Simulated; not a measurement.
# CdNV3, revPBE with spin-orbit coupling: a self-consistent calculation at fixed positions

Program: an electronic-structure code (development build), plane waves with its own PAW datasets. The cell is a known structure type with other elements put in, at an estimated volume. It was generated, and needn't be a real material.

## Input

Lengths are in Å, energies in eV and positions fractional. Keys for the starting density, mixing and convergence are left out.

```yaml
crystal:
  lattice:
    - [4.16174488, 0.0, 0.0]
    - [0.0, 4.16174488, 0.0]
    - [0.0, 0.0, 4.16174488]
  atoms:
    - { symbol: Cd, position: [0.0, 0.0, 0.0] }
    - { symbol: "N", position: [0.5, 0.5, 0.5] }
    - { symbol: V, position: [0.0, 0.5, 0.5], spin: 2, spin_axis: [0.0, 0.0, 1.0] }
    - { symbol: V, position: [0.5, 0.0, 0.5], spin: -2, spin_axis: [0.0, 0.0, 1.0] }
    - { symbol: V, position: [0.5, 0.5, 0.0], spin: 2, spin_axis: [0.0, 0.0, 1.0] }
kpoints:
  mp_grid: { grid: [4, 4, 4], shift: [0.0, 0.0, 0.0] }
magnetization:
  noncollinear: true
  spin_orbit: true
scf:
  occupations: { method: fermi_dirac }
hamiltonian:
  pseudopotentials: { kind: paw_fr }
  xc: revpbe
basis:
  ecutwfc: 420
```

## Result

- Free energy: -17396.6159 eV per cell, -3479.3232 eV per atom (its zero depends on the PAW datasets)
- Energy extrapolated to zero smearing: -17396.5118 eV per cell
- Valence electrons: 64
- k-points at the start of the run: 27
- Spin: spinor wavefunctions
- Total spin moment of the cell: about (0.0, 0.0, 1.2) μB

Electrons near each atom are the smooth valence density's integral over a sphere (radii in Å: Cd 1.40, N 1.02, V 1.40). The spheres may overlap, only waves up to 11 Å⁻¹ are summed, and the values aren't ionic charges. The spin moments are the program's own, under a smooth weight round each atom that overlaps its neighbours', so an atom can show some of a neighbour's spin and they needn't add up to the total.

| Atom | Electrons | Spin moment (x, y, z), μB |
|---|---|---|
| Cd 1 | 18.97 | 0.00, 0.00, 0.01 |
| N 2 | 5.01 | 0.00, 0.00, 0.06 |
| V 3 | 12.24 | 0.00, 0.00, 0.98 |
| V 4 | 12.25 | 0.00, 0.00, -0.99 |
| V 5 | 12.24 | 0.00, 0.00, 0.98 |

Long-wave Fourier components of the smooth valence density, as its integral over the cell times exp(-iG·r), in electrons:

| h k l | d, Å | Re | Im |
|---|---|---|---|
| 0 0 1 | 4.162 | 1.92 | 0.00 |
| 0 1 0 | 4.162 | 1.93 | 0.00 |
| 1 0 0 | 4.162 | 1.92 | 0.00 |
| 0 1 1 | 2.943 | 8.36 | 0.00 |
| 0 1 -1 | 2.943 | 8.36 | 0.00 |
| 1 0 1 | 2.943 | 8.36 | 0.00 |
| 1 0 -1 | 2.943 | 8.36 | 0.00 |
| 1 1 0 | 2.943 | 8.36 | 0.00 |
| 1 -1 0 | 2.943 | 8.36 | 0.00 |
| 1 1 1 | 2.403 | 29.2 | 0.00 |
| 1 1 -1 | 2.403 | 29.2 | 0.00 |
| 1 -1 1 | 2.403 | 29.2 | 0.00 |
| 1 -1 -1 | 2.403 | 29.2 | 0.00 |
| 0 0 2 | 2.081 | 29.8 | 0.00 |

This state isn't known to be the ground state.
